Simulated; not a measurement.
# B4Co4Er2, PBE +U: a self-consistent calculation at fixed positions

Program: an electronic-structure code (development build), plane waves with its own PAW datasets. The cell is a known structure type with other elements put in, at an estimated volume. It was generated, and needn't be a real material.

## Input

Lengths are in Å, energies in eV and positions fractional. Keys for the starting density, mixing and convergence are left out.

```yaml
crystal:
  lattice:
    - [1.80668631, 5.42005794, -4.88261662]
    - [3.61337162, 0.0, 0.0]
    - [-1.80668631, 1.80668531, 4.88261662]
  atoms:
    - { symbol: B, position: [0.3125, 0.375, 0.0625], spin: 0.0 }
    - { symbol: B, position: [0.8125, 0.375, 0.5625], spin: 0.0 }
    - { symbol: B, position: [0.1875, 0.625, 0.4375], spin: 0.0 }
    - { symbol: B, position: [0.6875, 0.625, 0.9375], spin: 0.0 }
    - { symbol: Co, position: [0.125, 0.25, 0.625], spin: 3.0 }
    - { symbol: Co, position: [0.625, 0.25, 0.125], spin: -3.0 }
    - { symbol: Co, position: [0.375, 0.75, 0.875], spin: 3.0 }
    - { symbol: Co, position: [0.875, 0.75, 0.375], spin: -3.0 }
    - { symbol: Er, position: [0.0, 0.0, 0.0], spin: 3.0 }
    - { symbol: Er, position: [0.5, 0.0, 0.5], spin: -3.0 }
kpoints:
  mp_grid: { grid: [3, 5, 4], shift: [0.0, 0.0, 0.5] }
magnetization:
  spin_polarized: true
scf:
  occupations: { method: fermi_dirac, width: 0.0603 }
hamiltonian:
  pseudopotentials: { kind: paw }
  xc: pbe
  hubbard:
    projectors: atomic
    sites:
      - { species: Co, l: d, u_eff: 1.78 }
      - { species: Er, l: f, u_eff: 2.75 }
basis:
  ecutwfc: 420
```

## Result

- Free energy: -45300.5243 eV per cell, -4530.0524 eV per atom (its zero depends on the PAW datasets)
- Energy extrapolated to zero smearing: -45300.4802 eV per cell
- Valence electrons: 124
- k-points at the start of the run: 30
- Spin: collinear
- Total spin moment of the cell: about 0.0 μB

Electrons near each atom are the smooth valence density's integral over a sphere (radii in Å: B 1.15, Co 1.39, Er 1.40). The spheres may overlap, only waves up to 11 Å⁻¹ are summed, and the values aren't ionic charges. The spin moments are the program's own, from other spheres that don't overlap.

| Atom | Electrons | Spin moment, μB |
|---|---|---|
| B 1 | 2.68 | 0.00 |
| B 2 | 2.68 | 0.00 |
| B 3 | 2.68 | 0.00 |
| B 4 | 2.68 | 0.00 |
| Co 5 | 17.09 | -0.04 |
| Co 6 | 17.09 | 0.04 |
| Co 7 | 17.09 | 0.03 |
| Co 8 | 17.09 | -0.04 |
| Er 9 | 19.93 | 2.90 |
| Er 10 | 19.93 | -2.90 |

Long-wave Fourier components of the smooth valence density, as its integral over the cell times exp(-iG·r), in electrons:

| h k l | d, Å | Re | Im |
|---|---|---|---|
| 1 0 -1 | 4.883 | -23.8 | 0.00 |
| 2 0 0 | 3.389 | 26.4 | 0.00 |
| 0 1 0 | 3.389 | 26.4 | 0.00 |
| 1 1 -1 | 3.389 | 26.4 | 0.00 |
| 1 0 1 | 3.389 | 26.4 | 0.00 |
| 1 -1 1 | 2.555 | -16.4 | 0.00 |
| 2 1 0 | 2.555 | -16.4 | 0.00 |
| 2 0 -2 | 2.441 | 65.4 | 0.00 |
| 3 0 -1 | 2.418 | 26.9 | 0.00 |
| 1 -1 -1 | 2.418 | 26.9 | 0.00 |
| 2 1 -2 | 2.418 | 26.9 | 0.00 |
| 0 0 2 | 2.418 | 26.9 | 0.00 |
| 2 -1 0 | 2.264 | 65.2 | 0.00 |
| 3 1 -1 | 2.264 | 65.2 | 0.00 |

This state isn't known to be the ground state. An open f shell has many self-consistent states, and a run often ends in a higher one.
